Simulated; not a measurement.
# Cd2S2O6, a composed functional: a self-consistent calculation at fixed positions

Program: an electronic-structure code (development build), plane waves with its own PAW datasets. The cell is a known structure type with other elements put in, then strained and with its atoms displaced. It was generated, and needn't be a real material.

## Input

Lengths are in Å, energies in eV and positions fractional. Keys for the starting density, mixing and convergence are left out.

```yaml
crystal:
  lattice:
    - [5.765014, -0.062754, -0.054775]
    - [0.007612, 3.358811, -4.706212]
    - [-2.945095, 1.677681, 4.753064]
  atoms:
    - { symbol: Cd, position: [0.051544, 0.526733, 0.710878] }
    - { symbol: Cd, position: [0.571938, 0.037815, 0.714682] }
    - { symbol: S, position: [0.297157, 0.213881, 0.179266] }
    - { symbol: S, position: [0.81557, 0.691293, 0.142013] }
    - { symbol: O, position: [0.993298, 0.403454, 0.198136] }
    - { symbol: O, position: [0.461701, 0.408322, 0.054294] }
    - { symbol: O, position: [0.534248, 0.924659, 0.080732] }
    - { symbol: O, position: [0.660933, 0.405659, 0.65311] }
    - { symbol: O, position: [0.998708, 0.901853, 0.674245] }
    - { symbol: O, position: [0.120306, 0.922494, 0.250983] }
kpoints:
  mp_grid: { grid: [4, 4, 5], shift: [0.0, 0.5, 0.5] }
magnetization:
  spin_polarized: false
scf:
  occupations: { method: gaussian, width: 0.0525 }
  lower_state_search: "off"
hamiltonian:
  pseudopotentials: { kind: paw }
  xc: { exchange: slater, correlation: pbe }
basis:
  ecutwfc: 420
```

## Result

- Free energy: -21104.4802 eV per cell, -2110.4480 eV per atom (its zero depends on the PAW datasets)
- Energy extrapolated to zero smearing: -21104.4802 eV per cell
- Valence electrons: 88
- k-points at the start of the run: 40
- Spin: not polarised

Electrons near each atom are the smooth valence density's integral over a sphere (radii in Å: Cd 1.40, S 1.32, O 0.95). The spheres may overlap, only waves up to 11 Å⁻¹ are summed, and the values aren't ionic charges.

| Atom | Electrons |
|---|---|
| Cd 1 | 18.55 |
| Cd 2 | 18.48 |
| S 3 | 4.92 |
| S 4 | 5.18 |
| O 5 | 5.43 |
| O 6 | 5.37 |
| O 7 | 5.36 |
| O 8 | 5.46 |
| O 9 | 5.38 |
| O 10 | 5.49 |

Long-wave Fourier components of the smooth valence density, as its integral over the cell times exp(-iG·r), in electrons:

| h k l | d, Å | Re | Im |
|---|---|---|---|
| 1 0 -1 | 4.774 | 0.86 | -0.75 |
| 0 1 0 | 4.720 | -0.17 | -2.18 |
| 0 1 -1 | 4.719 | -1.07 | 0.45 |
| 1 0 0 | 4.646 | 2.52 | 2.80 |
| 1 1 -1 | 4.087 | 16.8 | 9.23 |
| 0 0 1 | 4.084 | 1.99 | 19.5 |
| 1 -1 0 | 4.076 | -23.3 | -6.86 |
| 1 1 -2 | 2.919 | 9.88 | -19.8 |
| 1 -1 -1 | 2.915 | 8.03 | 25.6 |
| 0 2 -1 | 2.891 | -16.2 | -18.3 |
| 2 0 -1 | 2.882 | -17.3 | -7.29 |
| 1 1 0 | 2.860 | -18.7 | 13.7 |
| 1 -1 1 | 2.856 | 3.74 | -19.4 |
| 1 0 -2 | 2.490 | -16.0 | -0.64 |

This state isn't known to be the ground state.
